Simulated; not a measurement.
# Sm3Pt3Mg3, PBE: a self-consistent calculation at fixed positions

Program: an electronic-structure code (development build), plane waves with its own PAW datasets. The cell is disordered. It was generated, and needn't be a real material.

## Input

Lengths are in Å, energies in eV and positions fractional. Keys for the starting density, mixing and convergence are left out.

```yaml
crystal:
  lattice:
    - [6.042265, -0.479085, 1.286751]
    - [-0.438099, 5.724624, -0.326819]
    - [-0.473008, 1.360412, 5.580753]
  atoms:
    - { symbol: Sm, position: [0.782036, 0.370373, 0.105621] }
    - { symbol: Sm, position: [0.37442, 0.900427, 0.454984] }
    - { symbol: Sm, position: [0.976684, 0.178775, 0.594306] }
    - { symbol: Pt, position: [0.642309, 0.817312, 0.913781] }
    - { symbol: Mg, position: [0.828526, 0.840967, 0.29041] }
    - { symbol: Mg, position: [0.170325, 0.151459, 0.038524] }
    - { symbol: Mg, position: [0.350494, 0.469318, 0.257362] }
    - { symbol: Pt, position: [0.527459, 0.23738, 0.742469] }
    - { symbol: Pt, position: [0.176361, 0.734245, 0.948276] }
kpoints:
  mp_grid: { grid: [3, 3, 3], shift: [0.5, 0.0, 0.0] }
magnetization:
  spin_polarized: false
scf:
  occupations: { method: fermi_dirac }
  lower_state_search: "off"
hamiltonian:
  pseudopotentials: { kind: paw }
  xc: pbe
basis:
  ecutwfc: 420
```

## Result

- Free energy: -68062.1384 eV per cell, -7562.4598 eV per atom (its zero depends on the PAW datasets)
- Energy extrapolated to zero smearing: -68060.9952 eV per cell
- Valence electrons: 132
- k-points at the start of the run: 14
- Spin: not polarised

Electrons near each atom are the smooth valence density's integral over a sphere (radii in Å: Sm 1.40, Pt 1.40, Mg 1.40). The spheres may overlap, only waves up to 11 Å⁻¹ are summed, and the values aren't ionic charges.

| Atom | Electrons |
|---|---|
| Sm 1 | 13.89 |
| Sm 2 | 13.81 |
| Sm 3 | 13.85 |
| Pt 4 | 16.96 |
| Mg 5 | 9.17 |
| Mg 6 | 9.37 |
| Mg 7 | 9.26 |
| Pt 8 | 16.95 |
| Pt 9 | 16.97 |

Long-wave Fourier components of the smooth valence density, as its integral over the cell times exp(-iG·r), in electrons:

| h k l | d, Å | Re | Im |
|---|---|---|---|
| 1 0 0 | 6.055 | -8.67 | -0.72 |
| 0 0 1 | 5.609 | 20.2 | 4.59 |
| 0 1 0 | 5.551 | 14.5 | -0.91 |
| 1 -1 0 | 4.535 | -5.85 | 2.21 |
| 0 1 1 | 4.430 | -3.11 | 23.8 |
| 1 0 1 | 4.429 | 0.64 | -4.90 |
| 1 0 -1 | 3.859 | 3.96 | 12.1 |
| 1 1 0 | 3.758 | 6.02 | -4.06 |
| 1 -1 -1 | 3.646 | -4.98 | 3.03 |
| 0 1 -1 | 3.592 | -18.2 | 0.83 |
| 1 1 1 | 3.509 | -5.83 | 3.72 |
| 1 -1 1 | 3.418 | 3.83 | -14.7 |
| 2 0 0 | 3.028 | -8.37 | -1.82 |
| 2 -1 0 | 2.894 | 1.53 | 14.8 |

This state isn't known to be the ground state.
